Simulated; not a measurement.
# Te4Cd4, LDA: a self-consistent calculation at fixed positions

Program: an electronic-structure code (development build), plane waves with its own PAW datasets. The cell is a known structure type with other elements put in, at an estimated volume, with no exact symmetry. It was generated, and needn't be a real material.

## Input

Lengths are in Å, energies in eV and positions fractional. Keys for the starting density, mixing and convergence are left out.

```yaml
crystal:
  lattice:
    - [-3.09716925, 3.21137736, 6.37647602]
    - [2.85802638, -3.2517332, 6.27708201]
    - [3.0196571, 3.27361407, -0.06987492]
  atoms:
    - { symbol: Te, position: [0.165346, 0.107475, 0.542431] }
    - { symbol: Te, position: [0.139347, 0.602844, 0.968949] }
    - { symbol: Te, position: [0.627087, 0.080405, 0.991766] }
    - { symbol: Te, position: [0.655454, 0.582096, 0.49773] }
    - { symbol: Cd, position: [0.030972, 0.988763, 0.976417] }
    - { symbol: Cd, position: [0.995743, 0.500942, 0.472448] }
    - { symbol: Cd, position: [0.515177, 0.004932, 0.451416] }
    - { symbol: Cd, position: [0.516578, 0.493839, 0.088828] }
kpoints:
  mp_grid: { grid: [3, 3, 4], shift: [0.5, 0.5, 0.5] }
magnetization:
  spin_polarized: false
scf:
  occupations: { method: gaussian, width: 0.0454 }
  lower_state_search: "off"
hamiltonian:
  pseudopotentials: { kind: paw }
  xc: lda
basis:
  ecutwfc: 420
```

## Result

- Free energy: -59780.8933 eV per cell, -7472.6117 eV per atom (its zero depends on the PAW datasets)
- Energy extrapolated to zero smearing: -59780.8933 eV per cell
- Valence electrons: 144
- k-points at the start of the run: 18
- Spin: not polarised

Electrons near each atom are the smooth valence density's integral over a sphere (radii in Å: Te 1.40, Cd 1.40). The spheres may overlap, only waves up to 11 Å⁻¹ are summed, and the values aren't ionic charges.

| Atom | Electrons |
|---|---|
| Te 1 | 14.30 |
| Te 2 | 14.23 |
| Te 3 | 14.33 |
| Te 4 | 14.44 |
| Cd 5 | 18.82 |
| Cd 6 | 18.94 |
| Cd 7 | 19.07 |
| Cd 8 | 18.96 |

Long-wave Fourier components of the smooth valence density, as its integral over the cell times exp(-iG·r), in electrons:

| h k l | d, Å | Re | Im |
|---|---|---|---|
| 1 0 0 | 7.283 | -1.74 | -0.62 |
| 0 1 0 | 7.119 | -0.20 | -0.07 |
| 1 1 0 | 6.323 | -5.29 | -1.84 |
| 0 0 1 | 4.437 | -1.47 | -7.92 |
| 1 -1 0 | 4.379 | -1.91 | -9.53 |
| 0 1 -1 | 3.918 | 4.73 | -6.33 |
| 1 0 1 | 3.875 | 7.26 | 11.1 |
| 2 1 0 | 3.835 | 0.07 | -5.66 |
| 1 2 0 | 3.763 | -6.87 | 6.32 |
| 1 0 -1 | 3.709 | -4.28 | -18.3 |
| 1 1 -1 | 3.689 | 53.7 | 38.2 |
| 2 0 0 | 3.642 | 46.7 | -52.3 |
| 0 1 1 | 3.630 | 5.17 | 12.7 |
| 1 1 1 | 3.578 | 53.5 | 38.6 |

This state isn't known to be the ground state.
